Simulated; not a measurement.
# Zn2Al4O8, r2SCAN: a self-consistent calculation at fixed positions

Program: an electronic-structure code (development build), plane waves with its own PAW datasets. The cell is strained, with displaced atoms. It was generated, and needn't be a real material.

## Input

Lengths are in Å, energies in eV and positions fractional. Keys for the starting density, mixing and convergence are left out.

```yaml
crystal:
  lattice:
    - [0.00922, 3.987785, 3.966854]
    - [3.954256, 0.001691, 3.974384]
    - [3.954279, 3.995338, 0.001667]
  atoms:
    - { symbol: Zn, position: [0.13217, 0.134636, 0.109946] }
    - { symbol: Zn, position: [0.887818, 0.879652, 0.875449] }
    - { symbol: Al, position: [0.500514, 0.512938, 0.471884] }
    - { symbol: Al, position: [0.994771, 0.508384, 0.501508] }
    - { symbol: Al, position: [0.509668, 0.483275, 0.988946] }
    - { symbol: Al, position: [0.508125, 0.022705, 0.465036] }
    - { symbol: O, position: [0.279237, 0.264767, 0.235871] }
    - { symbol: O, position: [0.290277, 0.698649, 0.756979] }
    - { symbol: O, position: [0.266705, 0.27672, 0.686378] }
    - { symbol: O, position: [0.737636, 0.291234, 0.722657] }
    - { symbol: O, position: [0.698624, 0.271914, 0.264007] }
    - { symbol: O, position: [0.745867, 0.706787, 0.747597] }
    - { symbol: O, position: [0.268599, 0.729197, 0.239035] }
    - { symbol: O, position: [0.74143, 0.726385, 0.293076] }
kpoints:
  mp_grid: { grid: [4, 4, 4], shift: [0.5, 0.0, 0.0] }
magnetization:
  spin_polarized: false
scf:
  occupations: { method: fermi_dirac, width: 0.1347 }
  lower_state_search: "off"
hamiltonian:
  pseudopotentials: { kind: paw }
  xc: r2scan
basis:
  ecutwfc: 500
```

## Result

- Free energy: -13379.8313 eV per cell, -955.7022 eV per atom (its zero depends on the PAW datasets)
- Energy extrapolated to zero smearing: -13379.8313 eV per cell
- Valence electrons: 84
- k-points at the start of the run: 32
- Spin: not polarised

Electrons near each atom are the smooth valence density's integral over a sphere (radii in Å: Zn 1.40, Al 1.40, O 0.95). The spheres may overlap, only waves up to 11 Å⁻¹ are summed, and the values aren't ionic charges.

| Atom | Electrons |
|---|---|
| Zn 1 | 12.20 |
| Zn 2 | 12.13 |
| Al 3 | 4.55 |
| Al 4 | 4.33 |
| Al 5 | 4.82 |
| Al 6 | 4.05 |
| O 7 | 5.98 |
| O 8 | 5.93 |
| O 9 | 5.97 |
| O 10 | 5.96 |
| O 11 | 6.02 |
| O 12 | 5.94 |
| O 13 | 5.93 |
| O 14 | 5.98 |

Long-wave Fourier components of the smooth valence density, as the integral over the cell of the density times exp(-iG·r), in electrons:

| h k l | d, Å | Re | Im |
|---|---|---|---|
| 1 1 1 | 4.589 | -6.02 | 1.07 |
| 0 1 0 | 4.586 | 2.87 | -0.98 |
| 0 0 1 | 4.586 | 8.17 | 0.10 |
| 1 0 0 | 4.575 | 5.48 | -0.70 |
| 1 0 1 | 3.991 | 0.65 | -0.36 |
| 1 1 0 | 3.970 | 0.64 | 0.90 |
| 0 1 1 | 3.950 | 0.87 | -0.81 |
| 0 1 -1 | 2.817 | 17.2 | 2.42 |
| 2 1 1 | 2.812 | -17.1 | 2.53 |
| 1 1 2 | 2.811 | -17.2 | 0.78 |
| 1 -1 0 | 2.804 | 17.6 | -1.96 |
| 1 2 1 | 2.803 | -17.1 | 1.12 |
| 1 0 -1 | 2.797 | 17.1 | -4.41 |
| 1 0 2 | 2.405 | -10.1 | -0.73 |

This state isn't known to be the ground state.
